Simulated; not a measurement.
# Mg3Au3Gd3, PBE: a self-consistent calculation at fixed positions

Program: an electronic-structure code (development build), plane waves with its own PAW datasets. The cell is strained, with displaced atoms. It was generated, and needn't be a real material.

## Input

Lengths are in Å, energies in eV and positions fractional. Keys for the starting density, mixing and convergence are left out.

```yaml
crystal:
  lattice:
    - [3.71568, 6.495723, -0.025995]
    - [-3.660464, 6.463844, -0.127107]
    - [0.055176, -0.048236, 4.037208]
  atoms:
    - { symbol: Mg, position: [0.732791, 0.244636, 0.40294] }
    - { symbol: Mg, position: [0.229761, 0.019261, 0.529089] }
    - { symbol: Mg, position: [0.948148, 0.749053, 0.542058] }
    - { symbol: Au, position: [0.989543, 0.035361, 0.979293] }
    - { symbol: Au, position: [0.360233, 0.305626, 0.550448] }
    - { symbol: Au, position: [0.615591, 0.691648, 0.563473] }
    - { symbol: Gd, position: [0.437656, 0.568701, 0.992483] }
    - { symbol: Gd, position: [0.5658, 0.014321, 0.971244] }
    - { symbol: Gd, position: [0.026631, 0.388105, 0.015612] }
kpoints:
  mp_grid: { grid: [3, 3, 5], shift: [0.5, 0.5, 0.0] }
magnetization:
  spin_polarized: true
scf:
  occupations: { method: fermi_dirac, width: 0.0287 }
hamiltonian:
  pseudopotentials: { kind: paw }
  xc: pbe
basis:
  ecutwfc: 420
```

## Result

- Free energy: -73219.2500 eV per cell, -8135.4722 eV per atom (its zero depends on the PAW datasets)
- Energy extrapolated to zero smearing: -73219.2400 eV per cell
- Valence electrons: 141
- k-points at the start of the run: 23
- Spin: collinear
- Total spin moment of the cell: about 7.2 μB

Electrons near each atom are the smooth valence density's integral over a sphere (radii in Å: Mg 1.40, Au 1.40, Gd 1.40). The spheres may overlap, only waves up to 11 Å⁻¹ are summed, and the values aren't ionic charges. The spin moments are the program's own, from other spheres that don't overlap.

| Atom | Electrons | Spin moment, μB |
|---|---|---|
| Mg 1 | 9.33 | 0.00 |
| Mg 2 | 9.29 | 0.00 |
| Mg 3 | 9.02 | 0.00 |
| Au 4 | 18.03 | 0.00 |
| Au 5 | 18.13 | -0.01 |
| Au 6 | 18.07 | 0.00 |
| Gd 7 | 15.84 | 6.90 |
| Gd 8 | 15.95 | -6.90 |
| Gd 9 | 15.82 | 6.96 |

Long-wave Fourier components of the smooth valence density, as its integral over the cell times exp(-iG·r), in electrons:

| h k l | d, Å | Re | Im |
|---|---|---|---|
| 1 1 0 | 6.478 | -3.16 | -4.19 |
| 1 0 0 | 6.434 | -11.2 | -0.03 |
| 0 1 0 | 6.384 | 3.45 | -9.92 |
| 0 0 1 | 4.035 | 3.46 | 12.7 |
| 2 1 0 | 3.741 | 9.59 | -2.78 |
| 1 2 0 | 3.712 | 16.1 | 3.37 |
| 1 -1 0 | 3.687 | 23.6 | 12.2 |
| 0 1 -1 | 3.467 | 13.3 | -8.41 |
| 1 1 -1 | 3.462 | 11.1 | 4.80 |
| 1 0 1 | 3.437 | 16.8 | -6.22 |
| 1 0 -1 | 3.400 | 8.93 | 5.26 |
| 1 1 1 | 3.389 | 11.1 | -9.99 |
| 0 1 1 | 3.357 | -1.80 | -4.13 |
| 2 2 0 | 3.239 | 12.5 | -9.62 |

This state isn't known to be the ground state.
